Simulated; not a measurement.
# O8Cd4Sn2, r2SCAN: a self-consistent calculation at fixed positions

Program: an electronic-structure code (development build), plane waves with its own PAW datasets. The cell is strained, with displaced atoms. It was generated, and needn't be a real material.

## Input

Lengths are in Å, energies in eV and positions fractional. Keys for the starting density, mixing and convergence are left out.

```yaml
crystal:
  lattice:
    - [5.605257, 0.062993, 0.029678]
    - [0.112311, 10.004298, 0.067573]
    - [0.017087, 0.021821, 3.26819]
  atoms:
    - { symbol: O, position: [0.364359, 0.311598, 0.016537] }
    - { symbol: O, position: [0.623153, 0.700524, 0.969026] }
    - { symbol: O, position: [0.875423, 0.184414, 0.016878] }
    - { symbol: O, position: [0.128241, 0.811044, 0.007887] }
    - { symbol: Cd, position: [0.056681, 0.328289, 0.499413] }
    - { symbol: Cd, position: [0.944219, 0.671237, 0.50743] }
    - { symbol: Cd, position: [0.551415, 0.176021, 0.533801] }
    - { symbol: Cd, position: [0.425653, 0.819991, 0.484832] }
    - { symbol: Sn, position: [0.988319, 0.996193, 0.023308] }
    - { symbol: Sn, position: [0.476776, 0.508862, 0.029357] }
    - { symbol: O, position: [0.228355, 0.055441, 0.512255] }
    - { symbol: O, position: [0.794722, 0.954748, 0.520335] }
    - { symbol: O, position: [0.699139, 0.444089, 0.524108] }
    - { symbol: O, position: [0.289281, 0.549512, 0.491539] }
kpoints:
  mp_grid: { grid: [3, 2, 6], shift: [0.5, 0.0, 0.5] }
magnetization:
  spin_polarized: false
scf:
  occupations: { method: fermi_dirac }
  lower_state_search: "off"
hamiltonian:
  pseudopotentials: { kind: paw }
  xc: r2scan
basis:
  ecutwfc: 500
```

## Result

- Free energy: -49697.9713 eV per cell, -3549.8551 eV per atom (its zero depends on the PAW datasets)
- Energy extrapolated to zero smearing: -49697.9712 eV per cell
- Valence electrons: 156
- k-points at the start of the run: 18
- Spin: not polarised

Electrons near each atom are the smooth valence density's integral over a sphere (radii in Å: O 0.95, Cd 1.40, Sn 1.40). The spheres may overlap, only waves up to 11 Å⁻¹ are summed, and the values aren't ionic charges.

| Atom | Electrons |
|---|---|
| O 1 | 5.67 |
| O 2 | 5.67 |
| O 3 | 5.70 |
| O 4 | 5.72 |
| Cd 5 | 18.58 |
| Cd 6 | 18.57 |
| Cd 7 | 18.61 |
| Cd 8 | 18.63 |
| Sn 9 | 12.82 |
| Sn 10 | 12.78 |
| O 11 | 5.67 |
| O 12 | 5.77 |
| O 13 | 5.67 |
| O 14 | 5.83 |

Long-wave Fourier components of the smooth valence density, as the integral over the cell of the density times exp(-iG·r), in electrons:

| h k l | d, Å | Re | Im |
|---|---|---|---|
| 0 1 0 | 10.002 | -0.72 | 0.79 |
| 1 0 0 | 5.604 | 0.03 | -3.88 |
| 0 2 0 | 5.001 | -16.5 | -1.04 |
| 1 1 0 | 4.936 | 5.00 | 2.34 |
| 1 -1 0 | 4.843 | 2.42 | 1.82 |
| 1 2 0 | 3.773 | 17.4 | 2.98 |
| 1 -2 0 | 3.691 | -14.2 | -1.20 |
| 0 3 0 | 3.334 | 0.34 | -1.08 |
| 0 0 1 | 3.268 | -39.5 | 0.55 |
| 0 1 1 | 3.119 | 3.65 | 1.73 |
| 0 1 -1 | 3.094 | -0.39 | -0.03 |
| 1 3 0 | 2.894 | 54.7 | 5.03 |
| 1 -3 0 | 2.837 | 54.6 | 2.28 |
| 1 0 1 | 2.836 | -3.44 | -0.18 |

This state isn't known to be the ground state.
